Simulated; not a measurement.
# Hg2Cl8PdRb, r2SCAN: a self-consistent calculation at fixed positions

Program: an electronic-structure code (development build), plane waves with its own PAW datasets. The cell is a crystal's, with a point defect. It was generated, and needn't be a real material.

## Input

Lengths are in Å, energies in eV and positions fractional. Keys for the starting density, mixing and convergence are left out.

```yaml
crystal:
  lattice:
    - [5.965027, 3.541136, 0.263634]
    - [5.886073, -3.408578, 0.114391]
    - [3.169946, -0.16344, -9.42235]
  atoms:
    - { symbol: Hg, position: [0.123995, 0.130248, 0.589303] }
    - { symbol: Hg, position: [0.868915, 0.854197, 0.397526] }
    - { symbol: Cl, position: [0.903171, 0.907743, 0.711204] }
    - { symbol: Cl, position: [0.047429, 0.098014, 0.313881] }
    - { symbol: Cl, position: [0.900149, 0.364787, 0.857486] }
    - { symbol: Cl, position: [0.625274, 0.111743, 0.133466] }
    - { symbol: Cl, position: [0.106102, 0.611585, 0.14535] }
    - { symbol: Cl, position: [0.37595, 0.885626, 0.878214] }
    - { symbol: Pd, position: [0.019899, 0.980459, 0.9951] }
    - { symbol: Rb, position: [0.618248, 0.622377, 0.155013] }
    - { symbol: Cl, position: [0.349104, 0.344317, 0.496926] }
    - { symbol: Cl, position: [0.669118, 0.657029, 0.492051] }
kpoints:
  mp_grid: { grid: [3, 3, 2], shift: [0.0, 0.0, 0.0] }
magnetization:
  spin_polarized: false
scf:
  occupations: { method: cold, width: 0.0169 }
  lower_state_search: "off"
hamiltonian:
  pseudopotentials: { kind: paw }
  xc: r2scan
total_charge: 1
basis:
  ecutwfc: 500
```

## Result

- Free energy: -46598.4915 eV per cell, -3883.2076 eV per atom (its zero depends on the PAW datasets)
- Energy extrapolated to zero smearing: -46598.4917 eV per cell
- Valence electrons: 122
- k-points at the start of the run: 10
- Spin: not polarised

Electrons near each atom are the smooth valence density's integral over a sphere (radii in Å: Hg 1.40, Cl 1.28, Pd 1.40, Rb 1.40). The spheres may overlap, only waves up to 11 Å⁻¹ are summed, and the values aren't ionic charges.

| Atom | Electrons |
|---|---|
| Hg 1 | 18.28 |
| Hg 2 | 18.49 |
| Cl 3 | 6.01 |
| Cl 4 | 6.13 |
| Cl 5 | 6.04 |
| Cl 6 | 6.05 |
| Cl 7 | 6.09 |
| Cl 8 | 6.09 |
| Pd 9 | 16.93 |
| Rb 10 | 7.44 |
| Cl 11 | 6.06 |
| Cl 12 | 6.20 |

Long-wave Fourier components of the smooth valence density, as its integral over the cell times exp(-iG·r), in electrons:

| h k l | d, Å | Re | Im |
|---|---|---|---|
| 0 0 1 | 9.512 | -9.49 | -7.92 |
| 1 0 0 | 6.015 | 39.7 | 5.15 |
| 0 1 0 | 5.835 | 36.4 | 7.06 |
| 1 1 0 | 5.674 | 11.0 | -5.99 |
| 1 1 1 | 5.644 | 40.6 | -1.87 |
| 0 1 1 | 5.439 | 12.4 | 9.70 |
| 1 0 1 | 5.377 | 9.41 | 4.01 |
| 1 0 -1 | 4.835 | -16.9 | -3.78 |
| 0 0 2 | 4.756 | 23.2 | -1.85 |
| 0 1 -1 | 4.610 | -13.9 | -0.53 |
| 1 1 -1 | 4.351 | -1.27 | -3.83 |
| 1 1 2 | 4.310 | -3.77 | -2.33 |
| 0 1 2 | 4.071 | -2.51 | 3.99 |
| 1 0 2 | 3.964 | -3.76 | -0.10 |

This state isn't known to be the ground state.
